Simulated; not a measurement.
# O2La2S, LDA: a self-consistent calculation at fixed positions

Program: an electronic-structure code (development build), plane waves with its own PAW datasets. The cell matches entry 2106402 of the Crystallography Open Database, at 0.969 times its volume per atom.

## Input

Lengths are in Å, energies in eV and positions fractional. Keys for the starting density, mixing and convergence are left out.

```yaml
crystal:
  lattice:
    - [4.00703145, 0.0, 0.0]
    - [-2.00351573, 3.47019414, 0.0]
    - [0.0, 0.0, 6.86707613]
  atoms:
    - { symbol: O, position: [0.6667, 0.3333, 0.6287] }
    - { symbol: O, position: [0.3333, 0.6667, 0.3713] }
    - { symbol: La, position: [0.66667, 0.33333, 0.27929] }
    - { symbol: La, position: [0.33333, 0.66667, 0.72071] }
    - { symbol: S, position: [0.0, 0.0, 0.0] }
kpoints:
  mp_grid: { grid: [5, 5, 3], shift: [0.0, 0.0, 0.5] }
magnetization:
  spin_polarized: false
scf:
  occupations: { method: fermi_dirac }
  lower_state_search: "off"
hamiltonian:
  pseudopotentials: { kind: paw }
  xc: lda
basis:
  ecutwfc: 420
```

## Result

- Free energy: -14143.4453 eV per cell, -2828.6891 eV per atom (its zero depends on the PAW datasets)
- Energy extrapolated to zero smearing: -14143.4453 eV per cell
- Valence electrons: 40
- k-points at the start of the run: 24
- Spin: not polarised

Electrons near each atom are the smooth valence density's integral over a sphere (radii in Å: O 0.95, La 1.40, S 1.32). The spheres may overlap, only waves up to 11 Å⁻¹ are summed, and the values aren't ionic charges.

| Atom | Electrons |
|---|---|
| O 1 | 5.66 |
| O 2 | 5.66 |
| La 3 | 8.28 |
| La 4 | 8.28 |
| S 5 | 5.39 |

Long-wave Fourier components of the smooth valence density, as its integral over the cell times exp(-iG·r), in electrons:

| h k l | d, Å | Re | Im |
|---|---|---|---|
| 0 0 1 | 6.867 | -5.90 | 0.00 |
| 0 1 0 | 3.470 | -6.71 | 0.00 |
| 1 0 0 | 3.470 | -6.71 | 0.00 |
| 1 -1 0 | 3.470 | -6.72 | 0.00 |
| 0 0 2 | 3.433 | -6.43 | 0.00 |
| 0 1 1 | 3.097 | 5.44 | 0.00 |
| 0 1 -1 | 3.097 | 8.34 | 0.00 |
| 1 0 1 | 3.097 | 8.34 | 0.00 |
| 1 0 -1 | 3.097 | 5.44 | 0.00 |
| 1 -1 1 | 3.097 | 5.44 | 0.00 |
| 1 -1 -1 | 3.097 | 8.35 | 0.00 |
| 0 1 2 | 2.441 | -0.61 | 0.00 |
| 0 1 -2 | 2.441 | 9.30 | 0.00 |
| 1 0 2 | 2.441 | 9.30 | 0.00 |

This state isn't known to be the ground state.
